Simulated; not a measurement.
# AgCd2Au, r2SCAN: a self-consistent calculation at fixed positions

Program: an electronic-structure code (development build), plane waves with its own PAW datasets. The cell is a slab in vacuum. It was generated, and needn't be a real material.

## Input

Lengths are in Å, energies in eV and positions fractional. Keys for the starting density, mixing and convergence are left out.

```yaml
crystal:
  lattice:
    - [4.774167, 0.0, 0.0]
    - [2.383043, 4.132946, 0.0]
    - [0.0, 0.0, 19.93767203]
  atoms:
    - { symbol: Ag, position: [0.127561, 0.115718, 0.4729809] }
    - { symbol: Cd, position: [0.490072, 0.440753, 0.52959286] }
    - { symbol: Cd, position: [0.769297, 0.796179, 0.42632861] }
    - { symbol: Au, position: [0.799692, 0.789886, 0.57367139] }
kpoints:
  mp_grid: { grid: [4, 4, 1], shift: [0.0, 0.0, 0.0] }
magnetization:
  spin_polarized: false
scf:
  occupations: { method: fermi_dirac }
  lower_state_search: "off"
hamiltonian:
  pseudopotentials: { kind: paw }
  xc: r2scan
efield:
  axis: 3
  dipole_correction: true
  amplitude: -0.124
basis:
  ecutwfc: 500
```

## Result

- Free energy: -37302.0782 eV per cell, -9325.5195 eV per atom (its zero depends on the PAW datasets)
- Energy extrapolated to zero smearing: -37302.0597 eV per cell
- Valence electrons: 78
- k-points at the start of the run: 10
- Spin: not polarised

Electrons near each atom are the smooth valence density's integral over a sphere (radii in Å: Ag 1.40, Cd 1.40, Au 1.40). The spheres may overlap, only waves up to 11 Å⁻¹ are summed, and the values aren't ionic charges.

| Atom | Electrons |
|---|---|
| Ag 1 | 17.98 |
| Cd 2 | 18.64 |
| Cd 3 | 18.65 |
| Au 4 | 17.75 |

Long-wave Fourier components of the smooth valence density, as the integral over the cell of the density times exp(-iG·r), in electrons:

| h k l | d, Å | Re | Im |
|---|---|---|---|
| 0 0 1 | 19.938 | -72.5 | 0.07 |
| 0 0 2 | 9.969 | 57.4 | -0.10 |
| 0 0 3 | 6.646 | -36.9 | 0.10 |
| 0 0 4 | 4.984 | 16.0 | -0.16 |
| 1 0 0 | 4.136 | 1.07 | 17.8 |
| 0 1 0 | 4.133 | 4.70 | 13.5 |
| 1 1 0 | 4.132 | -11.9 | 5.71 |
| 1 0 1 | 4.050 | -1.29 | -18.3 |
| 1 0 -1 | 4.050 | 0.29 | -11.2 |
| 0 1 1 | 4.047 | -4.01 | -15.6 |
| 0 1 -1 | 4.047 | -3.76 | -5.60 |
| 1 1 1 | 4.046 | 4.85 | -0.77 |
| 1 1 -1 | 4.046 | 13.6 | -7.81 |
| 0 0 5 | 3.987 | 1.08 | 0.39 |

This state isn't known to be the ground state.
